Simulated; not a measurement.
# LaSi6, PBE: a self-consistent calculation at fixed positions

Program: an electronic-structure code (development build), plane waves with its own PAW datasets. The cell is a known structure type with other elements put in, then strained and with its atoms displaced. It was generated, and needn't be a real material.

## Input

Lengths are in Å, energies in eV and positions fractional. Keys for the starting density, mixing and convergence are left out.

```yaml
crystal:
  lattice:
    - [5.120686, -0.125136, -0.147314]
    - [-0.125136, 5.117514, -0.059048]
    - [-0.147314, -0.059048, 5.019695]
  atoms:
    - { symbol: La, position: [0.961582, 0.991664, 0.013787] }
    - { symbol: Si, position: [0.189491, 0.505294, 0.478887] }
    - { symbol: Si, position: [0.51327, 0.21522, 0.512832] }
    - { symbol: Si, position: [0.791416, 0.500775, 0.504408] }
    - { symbol: Si, position: [0.508047, 0.813179, 0.497896] }
    - { symbol: Si, position: [0.51564, 0.478533, 0.196217] }
    - { symbol: Si, position: [0.494496, 0.515628, 0.812733] }
kpoints:
  mp_grid: { grid: [4, 4, 4], shift: [0.0, 0.5, 0.0] }
magnetization:
  spin_polarized: false
scf:
  occupations: { method: fermi_dirac }
  lower_state_search: "off"
hamiltonian:
  pseudopotentials: { kind: paw }
  xc: pbe
basis:
  ecutwfc: 420
```

## Result

- Free energy: -10055.1061 eV per cell, -1436.4437 eV per atom (its zero depends on the PAW datasets)
- Energy extrapolated to zero smearing: -10055.0333 eV per cell
- Valence electrons: 35
- k-points at the start of the run: 32
- Spin: not polarised

Electrons near each atom are the smooth valence density's integral over a sphere (radii in Å: La 1.40, Si 1.40). The spheres may overlap, only waves up to 11 Å⁻¹ are summed, and the values aren't ionic charges.

| Atom | Electrons |
|---|---|
| La 1 | 8.10 |
| Si 2 | 4.29 |
| Si 3 | 4.69 |
| Si 4 | 4.75 |
| Si 5 | 4.34 |
| Si 6 | 4.70 |
| Si 7 | 4.54 |

Long-wave Fourier components of the smooth valence density, as its integral over the cell times exp(-iG·r), in electrons:

| h k l | d, Å | Re | Im |
|---|---|---|---|
| 0 1 0 | 5.112 | -1.60 | 0.24 |
| 1 0 0 | 5.109 | -1.77 | 2.46 |
| 0 0 1 | 5.012 | -1.29 | -0.79 |
| 1 -1 0 | 3.707 | 6.45 | 0.68 |
| 1 0 -1 | 3.688 | 6.23 | 1.61 |
| 0 1 -1 | 3.625 | 6.53 | 0.53 |
| 0 1 1 | 3.534 | 5.93 | 0.11 |
| 1 1 0 | 3.527 | 6.21 | 1.56 |
| 1 0 1 | 3.477 | 5.88 | 0.36 |
| 1 -1 -1 | 3.016 | 6.17 | 1.16 |
| 1 1 -1 | 2.967 | 5.37 | 1.40 |
| 1 -1 1 | 2.947 | 5.70 | 0.52 |
| 1 1 1 | 2.808 | 5.06 | 0.69 |
| 0 2 0 | 2.556 | 4.64 | 0.54 |

This state isn't known to be the ground state.
